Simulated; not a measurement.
# Y2C4, r2SCAN: a self-consistent calculation at fixed positions

Program: an electronic-structure code (development build), plane waves with its own PAW datasets. The cell is strained, with displaced atoms. It was generated, and needn't be a real material.

## Input

Lengths are in Å, energies in eV and positions fractional. Keys for the starting density, mixing and convergence are left out.

```yaml
crystal:
  lattice:
    - [-1.867009, 5.584803, 3.127822]
    - [3.722354, -0.007521, 0.006477]
    - [1.851966, 1.856647, -3.127929]
  atoms:
    - { symbol: "Y", position: [0.991015, 0.995527, 0.003347] }
    - { symbol: "Y", position: [0.498161, 0.023942, 0.486224] }
    - { symbol: C, position: [0.200258, 0.404486, 0.415917] }
    - { symbol: C, position: [0.693237, 0.379347, 0.921786] }
    - { symbol: C, position: [0.302469, 0.624362, 0.081975] }
    - { symbol: C, position: [0.804562, 0.620669, 0.56936] }
kpoints:
  mp_grid: { grid: [3, 6, 5], shift: [0.0, 0.5, 0.5] }
magnetization:
  spin_polarized: false
scf:
  occupations: { method: fermi_dirac }
  lower_state_search: "off"
hamiltonian:
  pseudopotentials: { kind: paw }
  xc: r2scan
basis:
  ecutwfc: 500
```

## Result

- Free energy: -8727.5791 eV per cell, -1454.5965 eV per atom (its zero depends on the PAW datasets)
- Energy extrapolated to zero smearing: -8727.5524 eV per cell
- Valence electrons: 38
- k-points at the start of the run: 45
- Spin: not polarised

Electrons near each atom are the smooth valence density's integral over a sphere (radii in Å: Y 1.40, C 1.06). The spheres may overlap, only waves up to 11 Å⁻¹ are summed, and the values aren't ionic charges.

| Atom | Electrons |
|---|---|
| Y 1 | 8.86 |
| Y 2 | 8.86 |
| C 3 | 4.07 |
| C 4 | 3.94 |
| C 5 | 4.07 |
| C 6 | 3.94 |

Long-wave Fourier components of the smooth valence density, as its integral over the cell times exp(-iG·r), in electrons:

| h k l | d, Å | Re | Im |
|---|---|---|---|
| 1 0 0 | 6.397 | -0.12 | 0.36 |
| 0 0 1 | 3.641 | -0.03 | -0.98 |
| 1 -1 0 | 3.225 | -0.29 | -0.71 |
| 0 1 1 | 3.210 | 0.55 | 0.39 |
| 0 1 0 | 3.205 | 3.70 | -0.34 |
| 1 0 1 | 3.199 | 3.84 | 0.64 |
| 2 0 0 | 3.199 | 3.34 | 0.79 |
| 1 -1 -1 | 3.195 | 3.48 | 0.49 |
| 1 0 -1 | 3.131 | 11.9 | 0.00 |
| 2 -1 0 | 2.637 | 17.1 | 1.52 |
| 1 1 1 | 2.626 | 17.1 | -0.19 |
| 1 1 0 | 2.604 | 0.24 | 1.34 |
| 2 -1 -1 | 2.602 | -0.18 | 0.27 |
| 2 0 1 | 2.433 | 0.18 | -0.03 |

This state isn't known to be the ground state.
